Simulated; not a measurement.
# LuRu2, PBE: a self-consistent calculation at fixed positions

Program: an electronic-structure code (development build), plane waves with its own PAW datasets. The cell is a known structure type with other elements put in, at an estimated volume. It was generated, and needn't be a real material.

## Input

Lengths are in Å, energies in eV and positions fractional. Keys for the starting density, mixing and convergence are left out.

```yaml
crystal:
  lattice:
    - [0.0, 3.347869, 0.0]
    - [3.347869, 0.0, 0.0]
    - [1.673934, 1.673934, -4.106663]
  atoms:
    - { symbol: Lu, position: [0.0, 0.0, 0.0] }
    - { symbol: Ru, position: [0.333, 0.333, 0.334] }
    - { symbol: Ru, position: [0.667, 0.667, 0.666] }
kpoints:
  mp_grid: { grid: [6, 6, 5], shift: [0.0, 0.0, 0.0] }
magnetization:
  spin_polarized: false
scf:
  occupations: { method: fermi_dirac }
  lower_state_search: "off"
hamiltonian:
  pseudopotentials: { kind: paw }
  xc: pbe
basis:
  ecutwfc: 420
```

## Result

- Free energy: -26488.9209 eV per cell, -8829.6403 eV per atom (its zero depends on the PAW datasets)
- Energy extrapolated to zero smearing: -26488.8566 eV per cell
- Valence electrons: 57
- k-points at the start of the run: 55
- Spin: not polarised

Electrons near each atom are the smooth valence density's integral over a sphere (radii in Å: Lu 1.40, Ru 1.40). The spheres may overlap, only waves up to 11 Å⁻¹ are summed, and the values aren't ionic charges.

| Atom | Electrons |
|---|---|
| Lu 1 | 23.52 |
| Ru 2 | 15.36 |
| Ru 3 | 15.36 |

Long-wave Fourier components of the smooth valence density, as the integral over the cell of the density times exp(-iG·r), in electrons:

| h k l | d, Å | Re | Im |
|---|---|---|---|
| 0 0 1 | 4.107 | 7.92 | 0.00 |
| 0 1 0 | 3.100 | 7.64 | 0.00 |
| 0 1 1 | 3.100 | 7.64 | 0.00 |
| 1 0 0 | 3.100 | 7.64 | 0.00 |
| 1 0 1 | 3.100 | 7.64 | 0.00 |
| 1 1 1 | 2.367 | 29.4 | 0.00 |
| 1 -1 0 | 2.367 | 29.4 | 0.00 |
| 0 1 2 | 2.119 | 25.9 | 0.00 |
| 0 1 -1 | 2.119 | 25.9 | 0.00 |
| 1 0 2 | 2.119 | 25.9 | 0.00 |
| 1 0 -1 | 2.119 | 25.9 | 0.00 |
| 0 0 2 | 2.053 | 6.96 | 0.00 |
| 1 1 0 | 2.051 | 6.84 | 0.00 |
| 1 1 2 | 2.051 | 6.83 | 0.00 |

This state isn't known to be the ground state.
